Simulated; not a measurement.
# AuClB, a composed functional: a self-consistent calculation at fixed positions

Program: an electronic-structure code (development build), plane waves with its own PAW datasets. The cell is a known structure type with other elements put in, at an estimated volume. It was generated, and needn't be a real material.

## Input

Lengths are in Å, energies in eV and positions fractional. Keys for the starting density, mixing and convergence are left out.

```yaml
crystal:
  lattice:
    - [3.890847, 0.0, 0.0]
    - [-1.945423, 3.369574, 0.0]
    - [0.0, 0.0, 3.803166]
  atoms:
    - { symbol: Au, position: [0.6667, 0.3333, 0.5] }
    - { symbol: Cl, position: [0.0, 0.0, 0.0] }
    - { symbol: B, position: [0.3333, 0.6667, 0.5] }
kpoints:
  mp_grid: { grid: [4, 4, 3], shift: [0, 0, 0] }
magnetization:
  spin_polarized: false
scf:
  occupations: { method: fermi_dirac }
hamiltonian:
  pseudopotentials: { kind: paw }
  xc:
    exchange: pbe
    correlation: pbe
    exx: [{ coeff: 0.233, omega: 0.734 }, { coeff: 0.138 }]
basis:
  ecutwfc: 420
```

## Result

The hybrid ran on the mesh above. Its free energy and density were then corrected to a 5×5×5 mesh, by adding the change that a PBE run showed between the two meshes.

- Free energy: -14383.4450 eV per cell, -4794.4817 eV per atom (its zero depends on the PAW datasets)
- Valence electrons: 29
- k-points at the start of the run: 14
- Spin: not polarised

Electrons near each atom are the smooth valence density's integral over a sphere (radii in Å: Au 1.40, Cl 1.28, B 1.15). The spheres may overlap, only waves up to 11 Å⁻¹ are summed, and the values aren't ionic charges.

| Atom | Electrons |
|---|---|
| Au 1 | 17.90 |
| Cl 2 | 6.17 |
| B 3 | 2.35 |

Long-wave Fourier components of the smooth valence density, as its integral over the cell times exp(-iG·r), in electrons:

| h k l | d, Å | Re | Im |
|---|---|---|---|
| 0 0 1 | 3.803 | -11.0 | 0.00 |
| 0 1 0 | 3.370 | -3.07 | -9.90 |
| 1 0 0 | 3.370 | -3.07 | 9.90 |
| 1 -1 0 | 3.370 | -3.08 | -9.89 |
| 0 1 1 | 2.522 | 7.93 | 7.74 |
| 0 1 -1 | 2.522 | 7.93 | 7.74 |
| 1 0 1 | 2.522 | 7.93 | -7.74 |
| 1 0 -1 | 2.522 | 7.93 | -7.74 |
| 1 -1 1 | 2.522 | 7.94 | 7.74 |
| 1 -1 -1 | 2.522 | 7.94 | 7.74 |
| 1 1 0 | 1.945 | 8.27 | 0.00 |
| 1 -2 0 | 1.945 | 8.27 | 0.00 |
| 2 -1 0 | 1.945 | 8.27 | 0.00 |
| 0 0 2 | 1.902 | 7.98 | 0.00 |

This state isn't known to be the ground state.
